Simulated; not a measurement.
# Ba2Zn, PBE: a self-consistent calculation at fixed positions

Program: an electronic-structure code (development build), plane waves with its own PAW datasets. The cell is a known structure type with other elements put in, at an estimated volume. It was generated, and needn't be a real material.

## Input

Lengths are in Å, energies in eV and positions fractional. Keys for the starting density, mixing and convergence are left out.

```yaml
crystal:
  lattice:
    - [0.0, 4.094557, 0.0]
    - [4.094557, 0.0, 0.0]
    - [2.047278, 2.047278, -7.404323]
  atoms:
    - { symbol: Ba, position: [0.37, 0.37, 0.26] }
    - { symbol: Ba, position: [0.63, 0.63, 0.74] }
    - { symbol: Zn, position: [0.0, 0.0, 0.0] }
kpoints:
  mp_grid: { grid: [5, 5, 3], shift: [0.0, 0.0, 0.0] }
magnetization:
  spin_polarized: false
scf:
  occupations: { method: fermi_dirac }
  lower_state_search: "off"
hamiltonian:
  pseudopotentials: { kind: paw }
  xc: pbe
basis:
  ecutwfc: 420
```

## Result

- Free energy: -15218.5750 eV per cell, -5072.8583 eV per atom (its zero depends on the PAW datasets)
- Energy extrapolated to zero smearing: -15218.5184 eV per cell
- Valence electrons: 32
- k-points at the start of the run: 24
- Spin: not polarised

Electrons near each atom are the smooth valence density's integral over a sphere (radii in Å: Ba 1.40, Zn 1.40). The spheres may overlap, only waves up to 11 Å⁻¹ are summed, and the values aren't ionic charges.

| Atom | Electrons |
|---|---|
| Ba 1 | 7.34 |
| Ba 2 | 7.34 |
| Zn 3 | 11.06 |

Long-wave Fourier components of the smooth valence density, as its integral over the cell times exp(-iG·r), in electrons:

| h k l | d, Å | Re | Im |
|---|---|---|---|
| 0 0 1 | 7.404 | 10.3 | 0.00 |
| 0 1 0 | 3.946 | 2.73 | 0.00 |
| 0 1 1 | 3.946 | 2.73 | 0.00 |
| 1 0 0 | 3.946 | 2.73 | 0.00 |
| 1 0 1 | 3.946 | 2.73 | 0.00 |
| 0 0 2 | 3.702 | 0.08 | 0.00 |
| 0 1 2 | 3.151 | 14.3 | 0.00 |
| 1 0 2 | 3.151 | 14.3 | 0.00 |
| 0 1 -1 | 3.151 | 14.3 | 0.00 |
| 1 0 -1 | 3.151 | 14.3 | 0.00 |
| 1 1 1 | 2.895 | 14.6 | 0.00 |
| 1 -1 0 | 2.895 | 14.6 | 0.00 |
| 1 1 0 | 2.696 | 7.41 | 0.00 |
| 1 1 2 | 2.696 | 7.41 | 0.00 |

This state isn't known to be the ground state.
